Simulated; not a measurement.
# IC3O3, B3LYP: a self-consistent calculation at fixed positions

Program: an electronic-structure code (development build), plane waves with its own PAW datasets. The system is an isolated atom, molecule or cluster in a periodic box.

## Input

Lengths are in Å, energies in eV and positions fractional. Keys for the starting density, mixing and convergence are left out.

```yaml
crystal:
  lattice:
    - [12.281283, 0.0, 0.0]
    - [0.0, 12.973513, 0.0]
    - [0.0, 0.0, 11.895477]
  atoms:
    - { symbol: I, position: [0.514676721, 0.496608912, 0.486756625] }
    - { symbol: C, position: [0.617118874, 0.373768618, 0.487772343] }
    - { symbol: O, position: [0.677385492, 0.305400701, 0.476547042] }
    - { symbol: C, position: [0.395811246, 0.510341515, 0.604458542] }
    - { symbol: O, position: [0.322614508, 0.502934117, 0.666922145] }
    - { symbol: C, position: [0.537507175, 0.624563143, 0.388294785] }
    - { symbol: O, position: [0.545650876, 0.694599299, 0.333077855] }
kpoints:
  mp_grid: { grid: [1, 1, 1], shift: [0, 0, 0] }
magnetization:
  spin_polarized: true
scf:
  occupations: { method: gaussian, width: 0.036 }
hamiltonian:
  pseudopotentials: { kind: paw }
  xc: b3lyp
basis:
  ecutwfc: 420
```

## Result

- Free energy: -9980.3284 eV per cell, -1425.7612 eV per atom (its zero depends on the PAW datasets)
- Valence electrons: 47
- k-points at the start of the run: 1
- Spin: collinear
- Total spin moment of the cell: about 1.0 μB

Electrons near each atom are the smooth valence density's integral over a sphere (radii in Å: I 1.40, C 1.06, O 0.95). The spheres may overlap, only waves up to 11 Å⁻¹ are summed, and the values aren't ionic charges. The spin moments are the program's own, from other spheres that don't overlap.

| Atom | Electrons | Spin moment, μB |
|---|---|---|
| I 1 | 15.47 | 0.05 |
| C 2 | 4.84 | 0.01 |
| O 3 | 5.96 | -0.01 |
| C 4 | 4.83 | 0.04 |
| O 5 | 5.94 | 0.07 |
| C 6 | 5.04 | 0.04 |
| O 7 | 6.02 | 0.06 |

Long-wave Fourier components of the smooth valence density, as its integral over the cell times exp(-iG·r), in electrons:

| h k l | d, Å | Re | Im |
|---|---|---|---|
| 0 1 0 | 12.973 | -35.5 | -0.08 |
| 1 0 0 | 12.281 | -36.6 | 4.32 |
| 0 0 1 | 11.896 | -37.6 | -2.61 |
| 1 1 0 | 8.919 | 33.2 | -1.95 |
| 1 -1 0 | 8.919 | 23.5 | 4.65 |
| 0 1 1 | 8.768 | 34.1 | 1.34 |
| 0 1 -1 | 8.768 | 23.8 | 5.60 |
| 1 0 1 | 8.544 | 38.8 | -1.18 |
| 1 0 -1 | 8.544 | 20.8 | -11.2 |
| 1 1 1 | 7.136 | -42.0 | 1.49 |
| 1 1 -1 | 7.136 | -16.9 | 1.08 |
| 1 -1 1 | 7.136 | -20.2 | -0.60 |
| 1 -1 -1 | 7.136 | -16.7 | 3.03 |
| 0 2 0 | 6.487 | 15.1 | 0.03 |

This state isn't known to be the ground state.
